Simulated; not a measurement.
# Pd4S4, PBE with spin-orbit coupling: a self-consistent calculation at fixed positions

Program: an electronic-structure code (development build), plane waves with its own PAW datasets. The cell is a known structure type with other elements put in, at an estimated volume. It was generated, and needn't be a real material.

## Input

Lengths are in Å, energies in eV and positions fractional. Keys for the starting density, mixing and convergence are left out.

```yaml
crystal:
  lattice:
    - [6.391211, 0.0, 0.0]
    - [0.0, 5.904135, 0.0]
    - [0.0, 0.0, 3.55453]
  atoms:
    - { symbol: Pd, position: [0.166, 0.005, 0.25] }
    - { symbol: Pd, position: [0.834, 0.995, 0.75] }
    - { symbol: Pd, position: [0.666, 0.495, 0.75] }
    - { symbol: Pd, position: [0.334, 0.505, 0.25] }
    - { symbol: S, position: [0.575, 0.19, 0.25] }
    - { symbol: S, position: [0.425, 0.81, 0.75] }
    - { symbol: S, position: [0.075, 0.31, 0.75] }
    - { symbol: S, position: [0.925, 0.69, 0.25] }
kpoints:
  mp_grid: { grid: [3, 3, 5], shift: [0.5, 0.5, 0.0] }
magnetization:
  noncollinear: true
  spin_orbit: true
scf:
  occupations: { method: fermi_dirac }
hamiltonian:
  pseudopotentials: { kind: paw_fr }
  xc: pbe
basis:
  ecutwfc: 420
```

## Result

- Free energy: -31508.0003 eV per cell, -3938.5000 eV per atom (its zero depends on the PAW datasets)
- Energy extrapolated to zero smearing: -31507.9066 eV per cell
- Valence electrons: 96
- k-points at the start of the run: 12
- Spin: spinor wavefunctions, with every site's spin moment under 0.01 μB

Electrons near each atom are the smooth valence density's integral over a sphere (radii in Å: Pd 1.40, S 1.32). The spheres may overlap, only waves up to 11 Å⁻¹ are summed, and the values aren't ionic charges.

| Atom | Electrons |
|---|---|
| Pd 1 | 17.23 |
| Pd 2 | 17.23 |
| Pd 3 | 17.23 |
| Pd 4 | 17.23 |
| S 5 | 5.22 |
| S 6 | 5.22 |
| S 7 | 5.22 |
| S 8 | 5.22 |

Long-wave Fourier components of the smooth valence density, as its integral over the cell times exp(-iG·r), in electrons:

| h k l | d, Å | Re | Im |
|---|---|---|---|
| 1 1 0 | 4.337 | 23.8 | 0.00 |
| 1 -1 0 | 4.337 | 23.8 | 0.00 |
| 2 0 0 | 3.196 | -17.2 | 0.00 |
| 1 0 1 | 3.106 | -36.2 | 0.00 |
| 1 0 -1 | 3.106 | 36.2 | 0.00 |
| 0 2 0 | 2.952 | 38.6 | 0.00 |
| 2 1 0 | 2.810 | -7.97 | 0.00 |
| 2 -1 0 | 2.810 | 7.97 | 0.00 |
| 1 1 1 | 2.749 | 6.40 | 0.00 |
| 1 1 -1 | 2.749 | -6.40 | 0.00 |
| 1 -1 1 | 2.749 | -6.40 | 0.00 |
| 1 -1 -1 | 2.749 | 6.40 | 0.00 |
| 1 2 0 | 2.680 | 0.27 | 0.00 |
| 1 -2 0 | 2.680 | -0.27 | 0.00 |

This state isn't known to be the ground state.
